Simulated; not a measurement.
# H2La, a composed functional: a self-consistent calculation at fixed positions

Program: an electronic-structure code (development build), plane waves with its own PAW datasets. The cell is strained, with displaced atoms. It was generated, and needn't be a real material.

## Input

Lengths are in Å, energies in eV and positions fractional. Keys for the starting density, mixing and convergence are left out.

```yaml
crystal:
  lattice:
    - [-0.103534, 2.843881, 2.940215]
    - [2.872744, -0.089438, 2.926119]
    - [2.799615, 2.756656, -0.016309]
  atoms:
    - { symbol: H, position: [0.244657, 0.271429, 0.242428] }
    - { symbol: H, position: [0.770556, 0.731612, 0.752693] }
    - { symbol: La, position: [0.996454, 0.018237, 0.035151] }
kpoints:
  mp_grid: { grid: [5, 5, 6], shift: [0.0, 0.0, 0.5] }
magnetization:
  spin_polarized: false
scf:
  occupations: { method: gaussian, width: 0.1959 }
  lower_state_search: "off"
hamiltonian:
  pseudopotentials: { kind: paw }
  xc: { exchange: { pbe: 0.85, rpbe: 0.15 }, correlation: lda }
basis:
  ecutwfc: 420
```

## Result

- Free energy: -6351.3224 eV per cell, -2117.1075 eV per atom (its zero depends on the PAW datasets)
- Energy extrapolated to zero smearing: -6351.3090 eV per cell
- Valence electrons: 13
- k-points at the start of the run: 75
- Spin: not polarised

Electrons near each atom are the smooth valence density's integral over a sphere (radii in Å: H 0.66, La 1.40). The spheres may overlap, only waves up to 11 Å⁻¹ are summed, and the values aren't ionic charges.

| Atom | Electrons |
|---|---|
| H 1 | 0.70 |
| H 2 | 0.69 |
| La 3 | 8.16 |

Long-wave Fourier components of the smooth valence density, as its integral over the cell times exp(-iG·r), in electrons:

| h k l | d, Å | Re | Im |
|---|---|---|---|
| 1 0 0 | 3.417 | 5.02 | 0.10 |
| 0 1 0 | 3.396 | 4.57 | -0.55 |
| 0 0 1 | 3.279 | 4.52 | -0.99 |
| 1 1 1 | 3.255 | 4.32 | -1.38 |
| 1 1 0 | 2.941 | 2.30 | -0.27 |
| 0 1 1 | 2.884 | 2.00 | -1.27 |
| 1 0 1 | 2.841 | 2.07 | -0.68 |
| 1 -1 0 | 2.089 | 2.80 | 0.19 |
| 1 0 -1 | 2.070 | 2.72 | 0.33 |
| 1 2 1 | 2.048 | 2.53 | -0.72 |
| 0 1 -1 | 2.045 | 2.65 | 0.14 |
| 2 1 1 | 2.042 | 2.59 | -0.55 |
| 1 1 2 | 1.964 | 2.16 | -0.71 |
| 2 1 0 | 1.780 | 0.80 | -0.05 |

This state isn't known to be the ground state.
